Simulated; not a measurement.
# Cs2F6Co, a composed functional: a self-consistent calculation at fixed positions

Program: an electronic-structure code (development build), plane waves with its own PAW datasets. The cell is strained, with displaced atoms. It was generated, and needn't be a real material.

## Input

Lengths are in Å, energies in eV and positions fractional. Keys for the starting density, mixing and convergence are left out.

```yaml
crystal:
  lattice:
    - [0.067976, 4.439837, 4.424513]
    - [4.492382, -0.00637, 4.498859]
    - [4.4674, 4.489201, 0.018612]
  atoms:
    - { symbol: Cs, position: [0.239699, 0.25384, 0.245428] }
    - { symbol: Cs, position: [0.743413, 0.780934, 0.715355] }
    - { symbol: F, position: [0.765133, 0.136559, 0.233689] }
    - { symbol: F, position: [0.185788, 0.799534, 0.23138] }
    - { symbol: F, position: [0.197278, 0.823233, 0.804316] }
    - { symbol: F, position: [0.815328, 0.192881, 0.801432] }
    - { symbol: F, position: [0.212014, 0.174006, 0.824509] }
    - { symbol: F, position: [0.784991, 0.785554, 0.228257] }
    - { symbol: Co, position: [0.988638, 0.009621, 0.98655] }
kpoints:
  mp_grid: { grid: [2, 2, 2], shift: [0, 0, 0] }
magnetization:
  spin_polarized: false
scf:
  occupations: { method: fermi_dirac, width: 0.1003 }
hamiltonian:
  pseudopotentials: { kind: paw }
  xc:
    exchange: pbe
    correlation: pbe
    exx: { coeff: 0.146, omega: 0.268 }
basis:
  ecutwfc: 420
```

## Result

The hybrid ran on the mesh above. Its free energy and density were then corrected to a 4×4×4 mesh, by adding the change that a PBE run showed between the two meshes.

- Free energy: -21323.4902 eV per cell, -2369.2767 eV per atom (its zero depends on the PAW datasets)
- Valence electrons: 77
- k-points at the start of the run: 8
- Spin: not polarised

Electrons near each atom are the smooth valence density's integral over a sphere (radii in Å: Cs 1.40, F 0.96, Co 1.39). The spheres may overlap, only waves up to 11 Å⁻¹ are summed, and the values aren't ionic charges.

| Atom | Electrons |
|---|---|
| Cs 1 | 6.67 |
| Cs 2 | 6.70 |
| F 3 | 6.77 |
| F 4 | 6.68 |
| F 5 | 6.80 |
| F 6 | 6.84 |
| F 7 | 6.75 |
| F 8 | 6.69 |
| Co 9 | 19.94 |

Long-wave Fourier components of the smooth valence density, as the integral over the cell of the density times exp(-iG·r), in electrons:

| h k l | d, Å | Re | Im |
|---|---|---|---|
| 0 1 0 | 5.185 | 31.7 | 0.75 |
| 1 1 1 | 5.175 | 29.2 | 1.80 |
| 0 0 1 | 5.146 | 23.1 | -0.36 |
| 1 0 0 | 5.071 | 25.6 | 1.35 |
| 1 0 1 | 4.467 | 18.7 | -0.54 |
| 1 1 0 | 4.451 | 17.2 | 2.40 |
| 0 1 1 | 4.445 | 20.3 | -1.35 |
| 1 2 1 | 3.179 | 17.2 | -2.49 |
| 0 1 -1 | 3.173 | 10.9 | -4.56 |
| 1 1 2 | 3.167 | 12.6 | 3.09 |
| 1 -1 0 | 3.135 | 13.8 | 1.68 |
| 2 1 1 | 3.134 | 10.4 | 6.27 |
| 1 0 -1 | 3.113 | 10.4 | -3.57 |
| 1 2 0 | 2.707 | 13.3 | 0.55 |

This state isn't known to be the ground state. Spin polarisation was switched off, and a magnetic state may lie much lower.
